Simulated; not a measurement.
# NbCrF6, a composed functional: a self-consistent calculation at fixed positions

Program: an electronic-structure code (development build), plane waves with its own PAW datasets. The cell is strained, with displaced atoms. It was generated, and needn't be a real material.

## Input

Lengths are in Å, energies in eV and positions fractional. Keys for the starting density, mixing and convergence are left out.

```yaml
crystal:
  lattice:
    - [-0.010789, 5.442753, -0.004166]
    - [5.468949, -0.010789, 0.006001]
    - [2.724501, 2.71916, -4.168187]
  atoms:
    - { symbol: Nb, position: [0.965622, 0.969943, 0.048438] }
    - { symbol: Cr, position: [0.500628, 0.501235, 0.013864] }
    - { symbol: F, position: [0.280477, 0.249088, 0.997959] }
    - { symbol: F, position: [0.260286, 0.770504, 0.982474] }
    - { symbol: F, position: [0.762209, 0.734115, 0.988616] }
    - { symbol: F, position: [0.792655, 0.227128, 0.006399] }
    - { symbol: F, position: [0.231473, 0.22589, 0.543516] }
    - { symbol: F, position: [0.764559, 0.75545, 0.45793] }
kpoints:
  mp_grid: { grid: [4, 4, 4], shift: [0.5, 0.0, 0.5] }
magnetization:
  spin_polarized: false
scf:
  occupations: { method: fermi_dirac }
  lower_state_search: "off"
hamiltonian:
  pseudopotentials: { kind: paw }
  xc: { exchange: { b88: 0.42, slater: 0.58 }, correlation: pbe }
basis:
  ecutwfc: 420
```

## Result

- Free energy: -12572.7711 eV per cell, -1571.5964 eV per atom (its zero depends on the PAW datasets)
- Energy extrapolated to zero smearing: -12572.6362 eV per cell
- Valence electrons: 69
- k-points at the start of the run: 32
- Spin: not polarised

Electrons near each atom are the smooth valence density's integral over a sphere (radii in Å: Nb 1.40, Cr 1.40, F 0.96). The spheres may overlap, only waves up to 11 Å⁻¹ are summed, and the values aren't ionic charges.

| Atom | Electrons |
|---|---|
| Nb 1 | 13.27 |
| Cr 2 | 13.85 |
| F 3 | 6.73 |
| F 4 | 6.76 |
| F 5 | 6.80 |
| F 6 | 6.90 |
| F 7 | 6.68 |
| F 8 | 6.86 |

Long-wave Fourier components of the smooth valence density, as its integral over the cell times exp(-iG·r), in electrons:

| h k l | d, Å | Re | Im |
|---|---|---|---|
| 0 1 0 | 4.578 | 0.00 | 1.76 |
| 0 1 1 | 4.568 | -0.12 | 0.24 |
| 1 0 1 | 4.561 | 1.05 | 0.06 |
| 1 0 0 | 4.554 | -0.52 | 1.66 |
| 0 0 1 | 4.169 | 32.0 | -2.52 |
| 1 -1 0 | 3.865 | 31.4 | -0.53 |
| 1 1 1 | 3.850 | 30.8 | -0.43 |
| 1 -1 1 | 2.838 | 5.41 | -2.11 |
| 1 -1 -1 | 2.831 | 4.91 | 3.10 |
| 1 1 0 | 2.829 | 4.40 | 0.87 |
| 1 1 2 | 2.828 | 5.10 | -4.53 |
| 0 2 1 | 2.735 | 4.78 | -1.33 |
| 2 0 1 | 2.721 | 5.59 | 5.37 |
| 0 1 -1 | 2.480 | -5.05 | 1.71 |

This state isn't known to be the ground state.
